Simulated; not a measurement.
# NaAlYb2F11, r2SCAN +U: a self-consistent calculation at fixed positions

Program: an electronic-structure code (development build), plane waves with its own PAW datasets. The cell is a known structure type with other elements put in, at an estimated volume. It was generated, and needn't be a real material.

## Input

Lengths are in Å, energies in eV and positions fractional. Keys for the starting density, mixing and convergence are left out.

```yaml
crystal:
  lattice:
    - [4.731305, 3.510524, 0.0]
    - [4.731305, -3.510524, 0.0]
    - [3.557148, 0.0, -7.222715]
  atoms:
    - { symbol: Na, position: [0.0, 0.0, 0.0] }
    - { symbol: Al, position: [0.0, 0.0, 0.5] }
    - { symbol: Yb, position: [0.50168, 0.50168, 0.76714] }
    - { symbol: Yb, position: [0.49832, 0.49832, 0.23286] }
    - { symbol: F, position: [0.5, 0.5, 0.5] }
    - { symbol: F, position: [0.331, 0.669, 0.0] }
    - { symbol: F, position: [0.669, 0.331, 0.0] }
    - { symbol: F, position: [0.2537, 0.2537, 0.3511] }
    - { symbol: F, position: [0.7463, 0.7463, 0.6489] }
    - { symbol: F, position: [0.2652, 0.2652, 0.8918] }
    - { symbol: F, position: [0.7348, 0.7348, 0.1082] }
    - { symbol: F, position: [0.222, 0.8012, 0.6926] }
    - { symbol: F, position: [0.1988, 0.778, 0.3074] }
    - { symbol: F, position: [0.778, 0.1988, 0.3074] }
    - { symbol: F, position: [0.8012, 0.222, 0.6926] }
kpoints:
  mp_grid: { grid: [4, 4, 3], shift: [0.0, 0.0, 0.0] }
magnetization:
  spin_polarized: false
scf:
  occupations: { method: fermi_dirac, width: 0.0525 }
hamiltonian:
  pseudopotentials: { kind: paw }
  xc: r2scan
  hubbard:
    projectors: all-electron-ortho-atomic
    sites: [{ species: Yb, l: f, u_eff: 3.6 }]
basis:
  ecutwfc: 500
```

## Result

- Free energy: -38562.0813 eV per cell, -2570.8054 eV per atom (its zero depends on the PAW datasets)
- Energy extrapolated to zero smearing: -38562.0232 eV per cell
- Valence electrons: 137
- k-points at the start of the run: 26 (the crystal's symmetry wasn't imposed)
- Spin: not polarised

Electrons near each atom are the smooth valence density's integral over a sphere (radii in Å: Na 1.40, Al 1.40, Yb 1.40, F 0.96). The spheres may overlap, only waves up to 11 Å⁻¹ are summed, and the values aren't ionic charges.

| Atom | Electrons |
|---|---|
| Na 1 | 8.27 |
| Al 2 | 1.48 |
| Yb 3 | 22.25 |
| Yb 4 | 22.25 |
| F 5 | 6.75 |
| F 6 | 6.74 |
| F 7 | 6.74 |
| F 8 | 6.73 |
| F 9 | 6.73 |
| F 10 | 6.72 |
| F 11 | 6.72 |
| F 12 | 6.73 |
| F 13 | 6.73 |
| F 14 | 6.73 |
| F 15 | 6.73 |

Eigenvalues of the Hubbard occupation matrices (for one spin):

- Yb 3 4f: 0.46 1.00 1.00 1.00 1.00 1.00 1.00
- Yb 4 4f: 0.46 1.00 1.00 1.00 1.00 1.00 1.00

Long-wave Fourier components of the smooth valence density, as its integral over the cell times exp(-iG·r), in electrons:

| h k l | d, Å | Re | Im |
|---|---|---|---|
| 0 0 1 | 7.223 | 10.9 | 0.00 |
| 0 1 0 | 5.410 | -39.9 | 0.00 |
| 1 0 0 | 5.410 | -39.9 | 0.00 |
| 1 0 1 | 5.069 | -2.88 | 0.00 |
| 0 1 1 | 5.069 | -2.88 | 0.00 |
| 1 1 1 | 4.670 | 9.27 | 0.00 |
| 1 1 0 | 4.245 | 64.9 | 0.00 |
| 0 1 -1 | 3.842 | 2.09 | 0.00 |
| 1 0 -1 | 3.842 | 2.09 | 0.00 |
| 1 1 2 | 3.663 | -31.0 | 0.00 |
| 0 0 2 | 3.611 | -28.1 | 0.00 |
| 1 -1 0 | 3.510 | 45.2 | 0.00 |
| 0 1 2 | 3.492 | 47.9 | 0.00 |
| 1 0 2 | 3.492 | 47.9 | 0.00 |

This state isn't known to be the ground state.
